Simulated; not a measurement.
# CrO2H, B3LYP: a self-consistent calculation at fixed positions

Program: an electronic-structure code (development build), plane waves with its own PAW datasets. The cell matches entry 9012133 of the Crystallography Open Database, at 0.997 times its volume per atom.

## Input

Lengths are in Å, energies in eV and positions fractional. Keys for the starting density, mixing and convergence are left out.

```yaml
crystal:
  lattice:
    - [2.981753, 0.0, 0.0]
    - [-1.490876, 2.582278, 0.0]
    - [0.0, -1.721515, 4.488442]
  atoms:
    - { symbol: Cr, position: [0.0, 0.0, 0.0], spin: 3.0 }
    - { symbol: O, position: [0.6, 0.2, 0.8] }
    - { symbol: O, position: [0.4091, 0.8182, 0.2273] }
    - { symbol: H, position: [0.4868, 0.9736, 0.4604] }
kpoints:
  mp_grid: { grid: [4, 5, 2], shift: [0, 0, 0] }
magnetization:
  spin_polarized: true
scf:
  occupations: { method: methfessel_paxton, width: 0.234 }
hamiltonian:
  pseudopotentials: { kind: paw }
  xc: b3lyp
basis:
  ecutwfc: 420
```

## Result

The hybrid ran on the mesh above. Its free energy and density were then corrected to a 7×7×4 mesh, by adding the change that a BLYP run showed between the two meshes.

- Free energy: -4540.4971 eV per cell, -1135.1243 eV per atom (its zero depends on the PAW datasets)
- Valence electrons: 27
- Spin: collinear
- Total spin moment of the cell: about 3.0 μB

Electrons near each atom are the smooth valence density's integral over a sphere (radii in Å: Cr 1.40, O 0.95, H 0.66). The spheres may overlap, only waves up to 11 Å⁻¹ are summed, and the values aren't ionic charges. The spin moments are the program's own, from other spheres that don't overlap.

| Atom | Electrons | Spin moment, μB |
|---|---|---|
| Cr 1 | 14.22 | 2.42 |
| O 2 | 5.84 | 0.02 |
| O 3 | 5.95 | 0.01 |
| H 4 | 0.89 | 0.01 |

Long-wave Fourier components of the smooth valence density, as the integral over the cell of the density times exp(-iG·r), in electrons:

| h k l | d, Å | Re | Im |
|---|---|---|---|
| 0 0 1 | 4.488 | 13.0 | -0.35 |
| 0 1 -1 | 2.536 | 1.23 | -0.17 |
| 1 0 0 | 2.536 | 1.23 | 0.17 |
| 1 -1 0 | 2.536 | 1.23 | -0.17 |
| 0 1 0 | 2.411 | 11.1 | -0.11 |
| 1 0 -1 | 2.411 | 11.1 | 0.11 |
| 1 -1 1 | 2.411 | 11.1 | -0.11 |
| 0 0 2 | 2.244 | 1.47 | 1.24 |
| 0 1 -2 | 2.049 | 2.48 | -0.67 |
| 1 -1 -1 | 2.049 | 2.48 | -0.67 |
| 1 0 1 | 2.049 | 2.48 | 0.67 |
| 0 1 1 | 1.864 | 11.3 | -0.93 |
| 1 0 -2 | 1.864 | 11.3 | 0.93 |
| 1 -1 2 | 1.864 | 11.3 | -0.93 |

This state isn't known to be the ground state. The atoms' spin moments are those before the correction to the finer mesh. A hybrid can settle in a wrong state on a partly filled d or f shell, so these values are doubtful.
